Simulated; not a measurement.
# Tm3, PBE: a self-consistent calculation at fixed positions

Program: an electronic-structure code (development build), plane waves with its own PAW datasets. The cell is a crystal's, with a point defect. It was generated, and needn't be a real material.

## Input

Lengths are in Å, energies in eV and positions fractional. Keys for the starting density, mixing and convergence are left out.

```yaml
crystal:
  lattice:
    - [5.382861, 3.139238, 0.084783]
    - [-1.742685, 3.049861, -0.035067]
    - [1.91432, 3.085281, 5.578141]
  atoms:
    - { symbol: Tm, position: [0.020786, 0.350449, 0.264303] }
    - { symbol: Tm, position: [0.492187, 0.113042, 0.723635] }
    - { symbol: Tm, position: [0.974404, 0.562604, 0.733283] }
kpoints:
  mp_grid: { grid: [4, 5, 3], shift: [0.5, 0.5, 0.5] }
magnetization:
  spin_polarized: false
scf:
  occupations: { method: fermi_dirac }
  lower_state_search: "off"
hamiltonian:
  pseudopotentials: { kind: paw }
  xc: pbe
basis:
  ecutwfc: 420
```

## Result

- Free energy: -38732.9904 eV per cell, -12910.9968 eV per atom (its zero depends on the PAW datasets)
- Energy extrapolated to zero smearing: -38732.4497 eV per cell
- Valence electrons: 69
- k-points at the start of the run: 30
- Spin: not polarised

Electrons near each atom are the smooth valence density's integral over a sphere (radii in Å: Tm 1.40). The spheres may overlap, only waves up to 11 Å⁻¹ are summed, and the values aren't ionic charges.

| Atom | Electrons |
|---|---|
| Tm 1 | 20.89 |
| Tm 2 | 20.89 |
| Tm 3 | 20.88 |

Long-wave Fourier components of the smooth valence density, as its integral over the cell times exp(-iG·r), in electrons:

| h k l | d, Å | Re | Im |
|---|---|---|---|
| 0 0 1 | 5.551 | -7.26 | 19.7 |
| 1 0 1 | 5.498 | -5.41 | -19.8 |
| 1 0 0 | 5.370 | 19.5 | -0.34 |
| 0 1 0 | 3.368 | -12.6 | -17.9 |
| 0 1 1 | 3.329 | -8.53 | 9.22 |
| 1 0 2 | 3.221 | -15.4 | 5.19 |
| 1 0 -1 | 3.144 | 3.40 | 15.8 |
| 2 0 1 | 3.115 | -16.4 | 14.8 |
| 1 1 1 | 3.071 | -20.1 | -17.8 |
| 1 -1 0 | 3.047 | -32.6 | -5.29 |
| 0 0 2 | 2.775 | -43.9 | -5.42 |
| 2 0 2 | 2.749 | -40.3 | -7.41 |
| 1 -1 1 | 2.707 | 34.6 | -14.7 |
| 1 1 0 | 2.692 | -36.3 | 1.77 |

This state isn't known to be the ground state.
